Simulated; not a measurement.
# Pb2Bi2Cl2O4, PBE: a self-consistent calculation at fixed positions

Program: an electronic-structure code (development build), plane waves with its own PAW datasets. The cell is strained, with displaced atoms. It was generated, and needn't be a real material.

## Input

Lengths are in Å, energies in eV and positions fractional. Keys for the starting density, mixing and convergence are left out.

```yaml
crystal:
  lattice:
    - [-5.582543, 0.043301, 0.02587]
    - [0.042901, -5.81993, -0.048236]
    - [2.76271, 0.032102, 6.183627]
  atoms:
    - { symbol: Pb, position: [0.368259, 0.735449, 0.728912] }
    - { symbol: Pb, position: [0.649911, 0.252237, 0.252855] }
    - { symbol: Bi, position: [0.04372, 0.730186, 0.186709] }
    - { symbol: Bi, position: [0.865324, 0.254837, 0.824198] }
    - { symbol: Cl, position: [0.735398, 0.784432, 0.489359] }
    - { symbol: Cl, position: [0.232712, 0.233729, 0.481822] }
    - { symbol: O, position: [0.729322, 0.971079, 0.01408] }
    - { symbol: O, position: [0.284187, 0.520404, 0.019906] }
    - { symbol: O, position: [0.293086, 0.048734, 0.040728] }
    - { symbol: O, position: [0.731938, 0.540774, 0.016135] }
kpoints:
  mp_grid: { grid: [4, 3, 3], shift: [0.0, 0.0, 0.0] }
magnetization:
  spin_polarized: false
scf:
  occupations: { method: gaussian, width: 0.0212 }
  lower_state_search: "off"
hamiltonian:
  pseudopotentials: { kind: paw }
  xc: pbe
basis:
  ecutwfc: 420
```

## Result

- Free energy: -53033.8004 eV per cell, -5303.3800 eV per atom (its zero depends on the PAW datasets)
- Energy extrapolated to zero smearing: -53033.8004 eV per cell
- Valence electrons: 96
- k-points at the start of the run: 19
- Spin: not polarised

Electrons near each atom are the smooth valence density's integral over a sphere (radii in Å: Pb 1.40, Bi 1.40, Cl 1.28, O 0.95). The spheres may overlap, only waves up to 11 Å⁻¹ are summed, and the values aren't ionic charges.

| Atom | Electrons |
|---|---|
| Pb 1 | 11.77 |
| Pb 2 | 11.90 |
| Bi 3 | 12.86 |
| Bi 4 | 12.49 |
| Cl 5 | 6.19 |
| Cl 6 | 6.19 |
| O 7 | 5.58 |
| O 8 | 5.48 |
| O 9 | 5.48 |
| O 10 | 5.69 |

Long-wave Fourier components of the smooth valence density, as its integral over the cell times exp(-iG·r), in electrons:

| h k l | d, Å | Re | Im |
|---|---|---|---|
| 0 0 1 | 6.196 | 19.1 | -4.89 |
| 0 1 0 | 5.819 | -1.28 | 1.23 |
| 1 0 0 | 5.107 | 1.05 | 6.27 |
| 1 0 -1 | 5.072 | -0.12 | 7.35 |
| 0 1 -1 | 4.278 | -1.26 | 0.22 |
| 0 1 1 | 4.206 | -3.32 | -0.82 |
| 1 -1 0 | 3.878 | -13.1 | 0.29 |
| 1 -1 -1 | 3.836 | 16.5 | 0.60 |
| 1 1 -1 | 3.811 | -16.4 | -3.91 |
| 1 1 0 | 3.799 | 10.8 | 2.56 |
| 1 0 1 | 3.335 | 6.74 | 0.17 |
| 1 0 -2 | 3.306 | 7.67 | -3.32 |
| 0 0 2 | 3.098 | -0.83 | -4.71 |
| 1 -1 1 | 2.922 | -28.2 | -4.10 |

This state isn't known to be the ground state.
